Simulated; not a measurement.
# Ti2Sb2, PBE +U: a self-consistent calculation at fixed positions

Program: an electronic-structure code (development build), plane waves with its own PAW datasets. The cell is a known structure type with other elements put in, at an estimated volume. It was generated, and needn't be a real material.

## Input

Lengths are in Å, energies in eV and positions fractional. Keys for the starting density, mixing and convergence are left out.

```yaml
crystal:
  lattice:
    - [5.6239272, 2.8119636, 2.8119636]
    - [2.8119636, 5.6239272, 2.8119636]
    - [2.8119636, 2.8119636, 5.6239272]
  symmetry: { detect: false, time_reversal: true }
  atoms:
    - { symbol: Ti, position: [0.0, 0.0, 0.0], spin: 1.0 }
    - { symbol: Ti, position: [0.5, 0.5, 0.5], spin: 1.0 }
    - { symbol: Sb, position: [0.25, 0.25, 0.25] }
    - { symbol: Sb, position: [0.75, 0.75, 0.75] }
kpoints:
  mp_grid: { grid: [5, 5, 5], shift: [0.0, 0.0, 0.0] }
magnetization:
  spin_polarized: true
scf:
  occupations: { method: fermi_dirac }
hamiltonian:
  pseudopotentials: { kind: paw }
  xc: pbe
  hubbard:
    projectors: all-electron-ortho-atomic
    sites: [{ species: Ti, l: d, u_eff: 2.35 }]
basis:
  ecutwfc: 420
```

## Result

- Free energy: -17965.3371 eV per cell, -4491.3343 eV per atom (its zero depends on the PAW datasets)
- Energy extrapolated to zero smearing: -17965.3207 eV per cell
- Valence electrons: 54
- k-points at the start of the run: 63
- Spin: collinear
- Total spin moment of the cell: about -0.1 μB

Electrons near each atom are the smooth valence density's integral over a sphere (radii in Å: Ti 1.40, Sb 1.40). The spheres may overlap, only waves up to 11 Å⁻¹ are summed, and the values aren't ionic charges. The spin moments are the program's own, from other spheres that don't overlap.

| Atom | Electrons | Spin moment, μB |
|---|---|---|
| Ti 1 | 10.77 | -1.06 |
| Ti 2 | 10.76 | 0.96 |
| Sb 3 | 13.38 | 0.00 |
| Sb 4 | 13.38 | 0.00 |

Long-wave Fourier components of the smooth valence density, as the integral over the cell of the density times exp(-iG·r), in electrons:

| h k l | d, Å | Re | Im |
|---|---|---|---|
| 0 1 0 | 3.391 | -0.04 | 0.00 |
| 1 0 0 | 3.391 | -0.04 | 0.00 |
| 0 0 1 | 3.391 | -0.03 | 0.00 |
| 0 1 1 | 3.247 | -3.63 | 0.00 |
| 2 2 2 | 3.247 | -3.65 | 0.00 |
| 1 0 1 | 3.247 | -3.63 | 0.00 |
| 1 1 0 | 3.247 | -3.58 | 0.00 |
| 1 1 2 | 2.812 | 30.5 | 0.00 |
| 1 2 1 | 2.812 | 30.6 | 0.00 |
| 2 1 1 | 2.812 | 30.6 | 0.00 |
| 1 2 2 | 2.580 | 0.02 | 0.00 |
| 2 2 1 | 2.580 | 0.14 | 0.00 |
| 2 1 2 | 2.580 | 0.03 | 0.00 |
| 2 3 2 | 2.165 | 0.12 | 0.00 |

This state isn't known to be the ground state.
